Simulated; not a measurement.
# SeTh, PBE: a self-consistent calculation at fixed positions

Program: an electronic-structure code (development build), plane waves with its own PAW datasets. The cell is disordered. It was generated, and needn't be a real material.

## Input

Lengths are in Å, energies in eV and positions fractional. Keys for the starting density, mixing and convergence are left out.

```yaml
crystal:
  lattice:
    - [3.953013, 0.193714, -0.141259]
    - [0.822222, 3.106077, 0.360844]
    - [0.384378, -0.776562, 4.491677]
  atoms:
    - { symbol: Se, position: [0.872876, 0.403711, 0.621854] }
    - { symbol: Th, position: [0.293146, 0.717983, 0.167147] }
kpoints:
  mp_grid: { grid: [5, 6, 4], shift: [0.5, 0.5, 0.5] }
magnetization:
  spin_polarized: false
scf:
  occupations: { method: fermi_dirac }
  lower_state_search: "off"
hamiltonian:
  pseudopotentials: { kind: paw }
  xc: pbe
basis:
  ecutwfc: 420
```

## Result

- Free energy: -18704.6044 eV per cell, -9352.3022 eV per atom (its zero depends on the PAW datasets)
- Energy extrapolated to zero smearing: -18704.5769 eV per cell
- Valence electrons: 28
- k-points at the start of the run: 60
- Spin: not polarised

Electrons near each atom are the smooth valence density's integral over a sphere (radii in Å: Se 1.40, Th 1.40). The spheres may overlap, only waves up to 11 Å⁻¹ are summed, and the values aren't ionic charges.

| Atom | Electrons |
|---|---|
| Se 1 | 15.07 |
| Th 2 | 8.59 |

Long-wave Fourier components of the smooth valence density, as the integral over the cell of the density times exp(-iG·r), in electrons:

| h k l | d, Å | Re | Im |
|---|---|---|---|
| 0 0 1 | 4.566 | -6.15 | 3.08 |
| 1 0 0 | 3.777 | 7.18 | 3.51 |
| 0 1 0 | 3.084 | -9.89 | -2.50 |
| 1 0 1 | 2.988 | -14.6 | -1.28 |
| 1 1 0 | 2.840 | 1.50 | -10.5 |
| 1 0 -1 | 2.838 | 2.32 | -12.9 |
| 0 1 -1 | 2.612 | -0.58 | 10.5 |
| 0 1 1 | 2.503 | 11.2 | 0.03 |
| 1 1 -1 | 2.415 | -4.02 | 9.38 |
| 1 1 1 | 2.408 | 8.32 | 3.59 |
| 0 0 2 | 2.283 | -0.62 | -10.5 |
| 1 -1 0 | 2.101 | -9.12 | -0.96 |
| 1 0 2 | 2.001 | 4.99 | -4.34 |
| 1 -1 1 | 1.954 | 6.31 | -3.18 |

This state isn't known to be the ground state.
